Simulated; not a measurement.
# Li3GdBi2, HSE06: a self-consistent calculation at fixed positions

Program: an electronic-structure code (development build), plane waves with its own PAW datasets. The cell is strained, with displaced atoms. It was generated, and needn't be a real material.

## Input

Lengths are in Å, energies in eV and positions fractional. Keys for the starting density, mixing and convergence are left out.

```yaml
crystal:
  lattice:
    - [4.572666, -0.155691, -0.004534]
    - [-2.421165, 4.1868, 0.047989]
    - [-0.007193, 0.083763, 7.448787]
  atoms:
    - { symbol: Li, position: [0.315019, 0.655619, 0.635129] }
    - { symbol: Li, position: [0.683957, 0.359622, 0.356948] }
    - { symbol: Li, position: [0.990584, 0.982809, 0.516518] }
    - { symbol: Gd, position: [0.0136, 0.992832, 0.99134], spin: 7.0 }
    - { symbol: Bi, position: [0.340269, 0.677557, 0.256222] }
    - { symbol: Bi, position: [0.670246, 0.336476, 0.762181] }
kpoints:
  mp_grid: { grid: [3, 3, 1], shift: [0, 0, 0] }
magnetization:
  spin_polarized: true
scf:
  occupations: { method: methfessel_paxton, width: 0.0505 }
hamiltonian:
  pseudopotentials: { kind: paw }
  xc: hse06
basis:
  ecutwfc: 420
```

## Result

The hybrid ran on the mesh above. Its free energy and density were then corrected to a 5×5×3 mesh, by adding the change that a PBE run showed between the two meshes.

- Free energy: -34754.3228 eV per cell, -5792.3871 eV per atom (its zero depends on the PAW datasets)
- Valence electrons: 57
- k-points at the start of the run: 5
- Spin: collinear
- Total spin moment of the cell: about 7.0 μB

Electrons near each atom are the smooth valence density's integral over a sphere (radii in Å: Li 1.40, Gd 1.40, Bi 1.40). The spheres may overlap, only waves up to 11 Å⁻¹ are summed, and the values aren't ionic charges. The spin moments are the program's own, from other spheres that don't overlap.

| Atom | Electrons | Spin moment, μB |
|---|---|---|
| Li 1 | 2.76 | -0.01 |
| Li 2 | 2.74 | -0.01 |
| Li 3 | 2.50 | 0.00 |
| Gd 4 | 15.53 | 7.06 |
| Bi 5 | 13.04 | -0.02 |
| Bi 6 | 13.07 | -0.03 |

Long-wave Fourier components of the smooth valence density, as its integral over the cell times exp(-iG·r), in electrons:

| h k l | d, Å | Re | Im |
|---|---|---|---|
| 0 0 1 | 7.447 | 10.4 | 0.99 |
| 1 -1 0 | 4.107 | 1.92 | -2.01 |
| 0 1 0 | 4.101 | 2.26 | 1.39 |
| 1 0 0 | 3.880 | 2.48 | -0.61 |
| 0 0 2 | 3.724 | -6.11 | 3.12 |
| 0 1 1 | 3.627 | 25.4 | -0.51 |
| 1 -1 -1 | 3.615 | -2.87 | -3.35 |
| 1 -1 1 | 3.579 | 24.4 | -1.45 |
| 0 1 -1 | 3.559 | -2.86 | -1.06 |
| 1 0 1 | 3.455 | -2.49 | 1.29 |
| 1 0 -1 | 3.428 | 23.0 | -1.48 |
| 0 1 2 | 2.788 | 21.8 | 0.15 |
| 1 -1 -2 | 2.775 | 15.2 | -1.14 |
| 1 -1 2 | 2.743 | 22.2 | -1.06 |

This state isn't known to be the ground state.
